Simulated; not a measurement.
# BSb, PBE: a self-consistent calculation at fixed positions

Program: an electronic-structure code (development build), plane waves with its own PAW datasets. The system is an isolated atom, molecule or cluster in a periodic box.

## Input

Lengths are in Å, energies in eV and positions fractional. Keys for the starting density, mixing and convergence are left out.

```yaml
crystal:
  lattice:
    - [9.419104, 0.0, 0.0]
    - [0.0, 9.419104, 0.0]
    - [0.0, 0.0, 9.419104]
  atoms:
    - { symbol: B, position: [0.5, 0.5, 0.401866894], spin: 1.0 }
    - { symbol: Sb, position: [0.5, 0.5, 0.598133106], spin: 1.0 }
kpoints:
  mp_grid: { grid: [1, 1, 1], shift: [0.0, 0.0, 0.0] }
magnetization:
  spin_polarized: true
scf:
  occupations: { method: fermi_dirac }
hamiltonian:
  pseudopotentials: { kind: paw }
  xc: pbe
basis:
  ecutwfc: 420
```

## Result

- Free energy: -6633.8203 eV per cell, -3316.9101 eV per atom (its zero depends on the PAW datasets)
- Energy extrapolated to zero smearing: -6633.7352 eV per cell
- Valence electrons: 18
- k-points at the start of the run: 1
- Spin: collinear
- Total spin moment of the cell: about 1.8 μB

Electrons near each atom are the smooth valence density's integral over a sphere (radii in Å: B 1.15, Sb 1.40). The spheres may overlap, only waves up to 11 Å⁻¹ are summed, and the values aren't ionic charges. The spin moments are the program's own, from other spheres that don't overlap.

| Atom | Electrons | Spin moment, μB |
|---|---|---|
| B 1 | 2.58 | 0.44 |
| Sb 2 | 13.30 | 0.06 |

Long-wave Fourier components of the smooth valence density, as its integral over the cell times exp(-iG·r), in electrons:

| h k l | d, Å | Re | Im |
|---|---|---|---|
| 0 0 1 | 9.419 | -13.7 | 6.43 |
| 0 1 0 | 9.419 | -16.8 | 0.00 |
| 1 0 0 | 9.419 | -16.8 | 0.00 |
| 0 1 1 | 6.660 | 12.8 | -6.11 |
| 0 1 -1 | 6.660 | 12.8 | 6.11 |
| 1 0 1 | 6.660 | 12.8 | -6.11 |
| 1 0 -1 | 6.660 | 12.8 | 6.11 |
| 1 1 0 | 6.660 | 15.7 | 0.00 |
| 1 -1 0 | 6.660 | 15.7 | 0.00 |
| 1 1 1 | 5.438 | -12.0 | 5.82 |
| 1 1 -1 | 5.438 | -12.0 | -5.82 |
| 1 -1 1 | 5.438 | -12.0 | 5.82 |
| 1 -1 -1 | 5.438 | -12.0 | -5.82 |
| 0 0 2 | 4.710 | 4.68 | -8.98 |

This state isn't known to be the ground state.
